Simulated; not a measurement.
# Si2Os2Cu, PBE with spin-orbit coupling: a self-consistent calculation at fixed positions

Program: an electronic-structure code (development build), plane waves with its own PAW datasets. The cell is a known structure type with other elements put in, then strained and with its atoms displaced. It was generated, and needn't be a real material.

## Input

Lengths are in Å, energies in eV and positions fractional. Keys for the starting density, mixing and convergence are left out.

```yaml
crystal:
  lattice:
    - [0.029117, 3.832723, -0.048662]
    - [3.809691, 0.029117, -0.031662]
    - [1.956506, 1.987944, -4.514838]
  atoms:
    - { symbol: Si, position: [0.37815, 0.43186, 0.248534] }
    - { symbol: Si, position: [0.584407, 0.547434, 0.774896] }
    - { symbol: Os, position: [0.740085, 0.239992, 0.545433] }
    - { symbol: Os, position: [0.330232, 0.767285, 0.471283] }
    - { symbol: Cu, position: [0.997295, 0.971252, 0.027179] }
kpoints:
  mp_grid: { grid: [5, 5, 4], shift: [0.5, 0.5, 0.5] }
magnetization:
  noncollinear: true
  spin_orbit: true
scf:
  occupations: { method: fermi_dirac }
hamiltonian:
  pseudopotentials: { kind: paw_fr }
  xc: pbe
basis:
  ecutwfc: 420
```

## Result

- Free energy: -30719.4609 eV per cell, -6143.8922 eV per atom (its zero depends on the PAW datasets)
- Energy extrapolated to zero smearing: -30719.4228 eV per cell
- Valence electrons: 59
- k-points at the start of the run: 50
- Spin: spinor wavefunctions, with every site's spin moment under 0.01 μB

Electrons near each atom are the smooth valence density's integral over a sphere (radii in Å: Si 1.40, Os 1.40, Cu 1.40). The spheres may overlap, only waves up to 11 Å⁻¹ are summed, and the values aren't ionic charges.

| Atom | Electrons |
|---|---|
| Si 1 | 5.21 |
| Si 2 | 5.60 |
| Os 3 | 15.77 |
| Os 4 | 15.83 |
| Cu 5 | 18.49 |

Long-wave Fourier components of the smooth valence density, as its integral over the cell times exp(-iG·r), in electrons:

| h k l | d, Å | Re | Im |
|---|---|---|---|
| 0 0 1 | 4.473 | -7.09 | -1.60 |
| 1 0 1 | 3.555 | 14.2 | -2.77 |
| 0 1 1 | 3.525 | 17.3 | -0.09 |
| 1 0 0 | 3.490 | 7.12 | 1.28 |
| 0 1 0 | 3.484 | 14.0 | 2.55 |
| 1 1 1 | 2.722 | -0.21 | 5.39 |
| 1 -1 0 | 2.681 | -0.37 | 0.99 |
| 1 0 2 | 2.383 | 15.3 | -4.88 |
| 0 1 2 | 2.367 | 8.41 | -1.45 |
| 1 1 2 | 2.356 | 24.8 | -6.48 |
| 0 1 -1 | 2.330 | 8.10 | 4.33 |
| 1 0 -1 | 2.325 | 19.4 | 1.40 |
| 1 -1 1 | 2.306 | 24.8 | -7.41 |
| 1 1 0 | 2.295 | 24.5 | -0.40 |

This state isn't known to be the ground state.
